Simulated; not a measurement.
# Lu4Si4Cu4, r2SCAN: a self-consistent calculation at fixed positions

Program: an electronic-structure code (development build), plane waves with its own PAW datasets. The cell is a slab in vacuum. It was generated, and needn't be a real material.

## Input

Lengths are in Å, energies in eV and positions fractional. Keys for the starting density, mixing and convergence are left out.

```yaml
crystal:
  lattice:
    - [3.84496, 0.0, 0.0]
    - [-0.109904, 7.811721, 0.0]
    - [0.0, 0.0, 22.98113337]
  atoms:
    - { symbol: Lu, position: [0.2773, 0.6316, 0.63013138] }
    - { symbol: Lu, position: [0.73891, 0.168775, 0.46882571] }
    - { symbol: Lu, position: [0.265211, 0.796373, 0.47939163] }
    - { symbol: Lu, position: [0.780067, 0.279434, 0.61798837] }
    - { symbol: Si, position: [0.291637, 0.378277, 0.40285368] }
    - { symbol: Si, position: [0.72324, 0.880958, 0.39038599] }
    - { symbol: Si, position: [0.299641, 0.081531, 0.55727775] }
    - { symbol: Si, position: [0.753117, 0.583232, 0.54326594] }
    - { symbol: Cu, position: [0.229811, 0.052476, 0.36986862] }
    - { symbol: Cu, position: [0.744691, 0.537092, 0.43684257] }
    - { symbol: Cu, position: [0.272987, 0.427986, 0.52357358] }
    - { symbol: Cu, position: [0.783517, 0.901706, 0.58206093] }
kpoints:
  mp_grid: { grid: [5, 3, 1], shift: [0.0, 0.5, 0.0] }
magnetization:
  spin_polarized: false
scf:
  occupations: { method: methfessel_paxton, width: 0.0178 }
  lower_state_search: "off"
hamiltonian:
  pseudopotentials: { kind: paw }
  xc: r2scan
efield:
  axis: 3
  dipole_correction: true
basis:
  ecutwfc: 500
```

## Result

- Free energy: -88055.4606 eV per cell, -7337.9551 eV per atom (its zero depends on the PAW datasets)
- Energy extrapolated to zero smearing: -88055.4604 eV per cell
- Valence electrons: 192
- k-points at the start of the run: 8
- Spin: not polarised

Electrons near each atom are the smooth valence density's integral over a sphere (radii in Å: Lu 1.40, Si 1.40, Cu 1.40). The spheres may overlap, only waves up to 11 Å⁻¹ are summed, and the values aren't ionic charges.

| Atom | Electrons |
|---|---|
| Lu 1 | 22.81 |
| Lu 2 | 22.91 |
| Lu 3 | 22.90 |
| Lu 4 | 22.82 |
| Si 5 | 3.16 |
| Si 6 | 3.22 |
| Si 7 | 3.49 |
| Si 8 | 3.67 |
| Cu 9 | 18.42 |
| Cu 10 | 18.66 |
| Cu 11 | 18.79 |
| Cu 12 | 18.58 |

Long-wave Fourier components of the smooth valence density, as its integral over the cell times exp(-iG·r), in electrons:

| h k l | d, Å | Re | Im |
|---|---|---|---|
| 0 0 1 | 22.981 | -163 | 15.4 |
| 0 0 2 | 11.491 | 93.5 | -19.6 |
| 0 1 0 | 7.812 | -3.99 | -2.89 |
| 0 0 3 | 7.660 | -19.9 | 8.49 |
| 0 1 1 | 7.396 | -0.36 | -16.2 |
| 0 1 -1 | 7.396 | 8.53 | 20.0 |
| 0 1 2 | 6.460 | 1.07 | 22.3 |
| 0 1 -2 | 6.460 | -10.0 | -21.1 |
| 0 0 4 | 5.745 | -23.3 | 12.7 |
| 0 1 3 | 5.469 | 2.61 | -10.9 |
| 0 1 -3 | 5.469 | 7.64 | 4.45 |
| 0 1 4 | 4.628 | -7.72 | -9.47 |
| 0 1 -4 | 4.628 | -3.12 | 17.7 |
| 0 0 5 | 4.596 | 24.8 | -33.9 |

This state isn't known to be the ground state.
